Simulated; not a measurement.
# Ge2HgAu4, a composed functional: a self-consistent calculation at fixed positions

Program: an electronic-structure code (development build), plane waves with its own PAW datasets. The cell is a known structure type with other elements put in, at an estimated volume, with no exact symmetry. It was generated, and needn't be a real material.

## Input

Lengths are in Å, energies in eV and positions fractional. Keys for the starting density, mixing and convergence are left out.

```yaml
crystal:
  lattice:
    - [0.07820883, 5.44311935, 0.12567369]
    - [5.69219421, 0.07820883, -0.08642092]
    - [2.97160927, 2.63501065, -5.55749015]
  atoms:
    - { symbol: Ge, position: [0.740748, 0.244468, 0.507964] }
    - { symbol: Hg, position: [0.000694, 0.023187, 0.996304] }
    - { symbol: Au, position: [0.373931, 0.425942, 0.723978] }
    - { symbol: Au, position: [0.598631, 0.103155, 0.25632] }
    - { symbol: Au, position: [0.914185, 0.862904, 0.7384] }
    - { symbol: Au, position: [0.119512, 0.631794, 0.270757] }
    - { symbol: Ge, position: [0.510954, 0.49706, 0.00712] }
kpoints:
  mp_grid: { grid: [4, 4, 3], shift: [0.5, 0.0, 0.5] }
magnetization:
  spin_polarized: false
scf:
  occupations: { method: fermi_dirac, width: 0.0163 }
  lower_state_search: "off"
hamiltonian:
  pseudopotentials: { kind: paw }
  xc: { exchange: { rpw86: 0.61, slater: 0.39 }, correlation: pbesol }
basis:
  ecutwfc: 420
```

## Result

- Free energy: -74541.8267 eV per cell, -10648.8324 eV per atom (its zero depends on the PAW datasets)
- Energy extrapolated to zero smearing: -74541.8256 eV per cell
- Valence electrons: 124
- k-points at the start of the run: 24
- Spin: not polarised

Electrons near each atom are the smooth valence density's integral over a sphere (radii in Å: Ge 1.40, Hg 1.40, Au 1.40). The spheres may overlap, only waves up to 11 Å⁻¹ are summed, and the values aren't ionic charges.

| Atom | Electrons |
|---|---|
| Ge 1 | 12.96 |
| Hg 2 | 18.99 |
| Au 3 | 17.87 |
| Au 4 | 18.00 |
| Au 5 | 17.91 |
| Au 6 | 17.91 |
| Ge 7 | 13.10 |

Long-wave Fourier components of the smooth valence density, as its integral over the cell times exp(-iG·r), in electrons:

| h k l | d, Å | Re | Im |
|---|---|---|---|
| 0 0 1 | 5.571 | 10.6 | 0.36 |
| 0 1 1 | 5.132 | 4.31 | 3.71 |
| 0 1 0 | 5.003 | 3.01 | -7.53 |
| 1 0 0 | 4.978 | 5.18 | 7.87 |
| 1 0 1 | 4.800 | 6.03 | -3.99 |
| 1 1 1 | 3.989 | 14.5 | 1.83 |
| 1 -1 0 | 3.874 | 13.3 | -0.56 |
| 1 -1 -1 | 3.265 | 33.9 | -46.8 |
| 1 1 0 | 3.261 | 35.5 | 47.1 |
| 1 1 2 | 3.225 | 32.3 | -51.7 |
| 0 1 2 | 3.156 | 1.05 | -14.7 |
| 1 0 -1 | 3.135 | 2.89 | -11.1 |
| 1 -1 1 | 3.103 | 30.1 | 46.9 |
| 0 1 -1 | 3.066 | 6.10 | 10.4 |

This state isn't known to be the ground state.
